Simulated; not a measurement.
# TiGe4, PBEsol: a self-consistent calculation at fixed positions

Program: an electronic-structure code (development build), plane waves with its own PAW datasets. The cell is a crystal's, with a point defect. It was generated, and needn't be a real material.

## Input

Lengths are in Å, energies in eV and positions fractional. Keys for the starting density, mixing and convergence are left out.

```yaml
crystal:
  lattice:
    - [-4.618502, -0.004732, 0.019456]
    - [2.289307, 0.010305, 4.716915]
    - [0.005107, 4.960471, 0.008359]
  atoms:
    - { symbol: Ti, position: [0.498092, 0.990237, 0.512206] }
    - { symbol: Ge, position: [0.332295, 0.648843, 0.014969] }
    - { symbol: Ge, position: [0.826216, 0.642826, 0.51034] }
    - { symbol: Ge, position: [0.181507, 0.354097, 0.504232] }
    - { symbol: Ge, position: [0.674501, 0.352686, 0.011106] }
kpoints:
  mp_grid: { grid: [4, 4, 4], shift: [0.0, 0.5, 0.5] }
magnetization:
  spin_polarized: false
scf:
  occupations: { method: gaussian, width: 0.0103 }
  lower_state_search: "off"
hamiltonian:
  pseudopotentials: { kind: paw }
  xc: pbesol
basis:
  ecutwfc: 420
```

## Result

- Free energy: -19486.6662 eV per cell, -3897.3332 eV per atom (its zero depends on the PAW datasets)
- Energy extrapolated to zero smearing: -19486.6661 eV per cell
- Valence electrons: 68
- k-points at the start of the run: 32
- Spin: not polarised

Electrons near each atom are the smooth valence density's integral over a sphere (radii in Å: Ti 1.40, Ge 1.40). The spheres may overlap, only waves up to 11 Å⁻¹ are summed, and the values aren't ionic charges.

| Atom | Electrons |
|---|---|
| Ti 1 | 10.59 |
| Ge 2 | 12.77 |
| Ge 3 | 12.81 |
| Ge 4 | 12.80 |
| Ge 5 | 12.75 |

Long-wave Fourier components of the smooth valence density, as its integral over the cell times exp(-iG·r), in electrons:

| h k l | d, Å | Re | Im |
|---|---|---|---|
| 0 0 1 | 4.960 | -9.64 | -0.12 |
| 0 1 0 | 4.726 | -19.1 | 0.53 |
| 1 0 0 | 4.163 | -9.80 | -0.13 |
| 1 -1 0 | 4.136 | -8.58 | 0.27 |
| 0 1 1 | 3.428 | -7.59 | 0.71 |
| 0 1 -1 | 3.416 | -7.29 | -1.34 |
| 1 0 -1 | 3.190 | -10.1 | -0.07 |
| 1 0 1 | 3.188 | -11.1 | 1.15 |
| 1 -1 -1 | 3.182 | -10.0 | -0.46 |
| 1 -1 1 | 3.171 | -8.88 | 0.51 |
| 1 1 0 | 2.613 | -6.07 | -0.69 |
| 1 -2 0 | 2.593 | -6.18 | 1.26 |
| 0 0 2 | 2.480 | 40.0 | -5.29 |
| 0 2 0 | 2.363 | -2.99 | 0.67 |

This state isn't known to be the ground state.
